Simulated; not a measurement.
# In2Pr2Ag4, PBE +U: a self-consistent calculation at fixed positions

Program: an electronic-structure code (development build), plane waves with its own PAW datasets. The cell matches entry 1509648 of the Crystallography Open Database, at 1.023 times its volume per atom.

## Input

Lengths are in Å, energies in eV and positions fractional. Keys for the starting density, mixing and convergence are left out.

```yaml
crystal:
  lattice:
    - [3.56473324, 3.56473324, 7.12946649]
    - [-3.56473324, 3.56473324, 0.0]
    - [3.56473324, 3.56473324, 0.0]
  atoms:
    - { symbol: In, position: [0.0, 0.0, 0.0] }
    - { symbol: In, position: [0.5, 0.5, 0.0] }
    - { symbol: Pr, position: [0.0, 0.5, 0.5], spin: 2.0 }
    - { symbol: Pr, position: [0.5, 0.0, 0.5], spin: 2.0 }
    - { symbol: Ag, position: [0.25, 0.0, 0.25] }
    - { symbol: Ag, position: [0.75, 0.5, 0.25] }
    - { symbol: Ag, position: [0.25, 0.5, 0.75] }
    - { symbol: Ag, position: [0.75, 0.0, 0.75] }
kpoints:
  mp_grid: { grid: [3, 4, 5], shift: [0.5, 0.0, 0.5] }
magnetization:
  spin_polarized: true
scf:
  occupations: { method: cold, width: 0.0675 }
hamiltonian:
  pseudopotentials: { kind: paw }
  xc: pbe
  hubbard: { projectors: atomic, sites: [{ species: Pr, l: f, u_eff: 4.58 }] }
basis:
  ecutwfc: 420
```

## Result

- Free energy: -55428.4048 eV per cell, -6928.5506 eV per atom (its zero depends on the PAW datasets)
- Energy extrapolated to zero smearing: -55428.4047 eV per cell
- Valence electrons: 128
- k-points at the start of the run: 31 (the crystal's symmetry wasn't imposed)
- Spin: collinear
- Total spin moment of the cell: about 4.2 μB

Electrons near each atom are the smooth valence density's integral over a sphere (radii in Å: In 1.40, Pr 1.40, Ag 1.40). The spheres may overlap, only waves up to 11 Å⁻¹ are summed, and the values aren't ionic charges. The spin moments are the program's own, from other spheres that don't overlap.

| Atom | Electrons | Spin moment, μB |
|---|---|---|
| In 1 | 11.43 | 0.00 |
| In 2 | 11.43 | 0.00 |
| Pr 3 | 10.39 | 2.02 |
| Pr 4 | 10.39 | 2.02 |
| Ag 5 | 18.10 | 0.01 |
| Ag 6 | 18.10 | 0.01 |
| Ag 7 | 18.10 | 0.01 |
| Ag 8 | 18.10 | 0.01 |

Long-wave Fourier components of the smooth valence density, as its integral over the cell times exp(-iG·r), in electrons:

| h k l | d, Å | Re | Im |
|---|---|---|---|
| 0 0 1 | 4.116 | 3.13 | 0.00 |
| 1 1 0 | 4.116 | 3.14 | 0.00 |
| 1 -1 0 | 4.116 | 3.12 | 0.00 |
| 2 0 1 | 4.116 | 3.12 | 0.00 |
| 2 0 0 | 3.565 | -25.3 | 0.00 |
| 1 1 1 | 3.565 | -25.3 | 0.00 |
| 1 -1 1 | 3.565 | -25.3 | 0.00 |
| 1 1 -1 | 2.521 | 64.5 | 0.00 |
| 1 -1 -1 | 2.521 | 64.5 | 0.00 |
| 3 1 1 | 2.521 | 64.5 | 0.00 |
| 3 -1 1 | 2.521 | 64.5 | 0.00 |
| 0 2 0 | 2.521 | 64.5 | 0.00 |
| 2 0 2 | 2.521 | 64.5 | 0.00 |
| 2 0 -1 | 2.150 | 4.53 | 0.00 |

This state isn't known to be the ground state. An open f shell has many self-consistent states, and a run often ends in a higher one.
